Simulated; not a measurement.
# InLu2Pd4, r2SCAN: a self-consistent calculation at fixed positions

Program: an electronic-structure code (development build), plane waves with its own PAW datasets. The cell is a crystal's, with a point defect. It was generated, and needn't be a real material.

## Input

Lengths are in Å, energies in eV and positions fractional. Keys for the starting density, mixing and convergence are left out.

```yaml
crystal:
  lattice:
    - [-6.825066, 3.098055, 3.137849]
    - [3.469232, 0.013739, 3.237509]
    - [3.509059, 3.317195, -0.026088]
  atoms:
    - { symbol: In, position: [0.251743, 0.759832, 0.744996] }
    - { symbol: Lu, position: [0.997836, 0.996477, 0.001762] }
    - { symbol: Lu, position: [0.505405, 0.502101, 0.489174] }
    - { symbol: Pd, position: [0.122722, 0.380755, 0.375783] }
    - { symbol: Pd, position: [0.628673, 0.885104, 0.870062] }
    - { symbol: Pd, position: [0.385866, 0.121292, 0.137804] }
    - { symbol: Pd, position: [0.882707, 0.641867, 0.624141] }
kpoints:
  mp_grid: { grid: [3, 5, 5], shift: [0.0, 0.5, 0.0] }
magnetization:
  spin_polarized: false
scf:
  occupations: { method: fermi_dirac }
  lower_state_search: "off"
hamiltonian:
  pseudopotentials: { kind: paw }
  xc: r2scan
basis:
  ecutwfc: 500
```

## Result

- Free energy: -63046.7792 eV per cell, -9006.6827 eV per atom (its zero depends on the PAW datasets)
- Energy extrapolated to zero smearing: -63046.7084 eV per cell
- Valence electrons: 135
- k-points at the start of the run: 38
- Spin: not polarised

Electrons near each atom are the smooth valence density's integral over a sphere (radii in Å: In 1.40, Lu 1.40, Pd 1.40). The spheres may overlap, only waves up to 11 Å⁻¹ are summed, and the values aren't ionic charges.

| Atom | Electrons |
|---|---|
| In 1 | 11.58 |
| Lu 2 | 22.91 |
| Lu 3 | 22.91 |
| Pd 4 | 17.33 |
| Pd 5 | 17.28 |
| Pd 6 | 17.33 |
| Pd 7 | 17.28 |

Long-wave Fourier components of the smooth valence density, as its integral over the cell times exp(-iG·r), in electrons:

| h k l | d, Å | Re | Im |
|---|---|---|---|
| 1 0 0 | 7.446 | 0.11 | -9.88 |
| 1 -1 -1 | 4.153 | -0.25 | 10.2 |
| 0 0 1 | 4.006 | -1.50 | 7.21 |
| 0 1 0 | 3.939 | 2.15 | 10.8 |
| 1 0 -1 | 3.881 | 29.6 | -1.12 |
| 0 1 1 | 3.836 | 28.4 | 1.63 |
| 1 -1 0 | 3.823 | 27.9 | -0.97 |
| 2 0 0 | 3.723 | 32.1 | -0.75 |
| 2 -1 -1 | 3.449 | -6.26 | -1.65 |
| 1 0 1 | 3.257 | -5.49 | 3.00 |
| 1 1 0 | 3.218 | -5.33 | 3.00 |
| 2 0 -1 | 3.064 | -0.78 | 11.2 |
| 2 -1 0 | 3.036 | 0.82 | 10.2 |
| 1 1 1 | 2.961 | -0.14 | 7.44 |

This state isn't known to be the ground state.
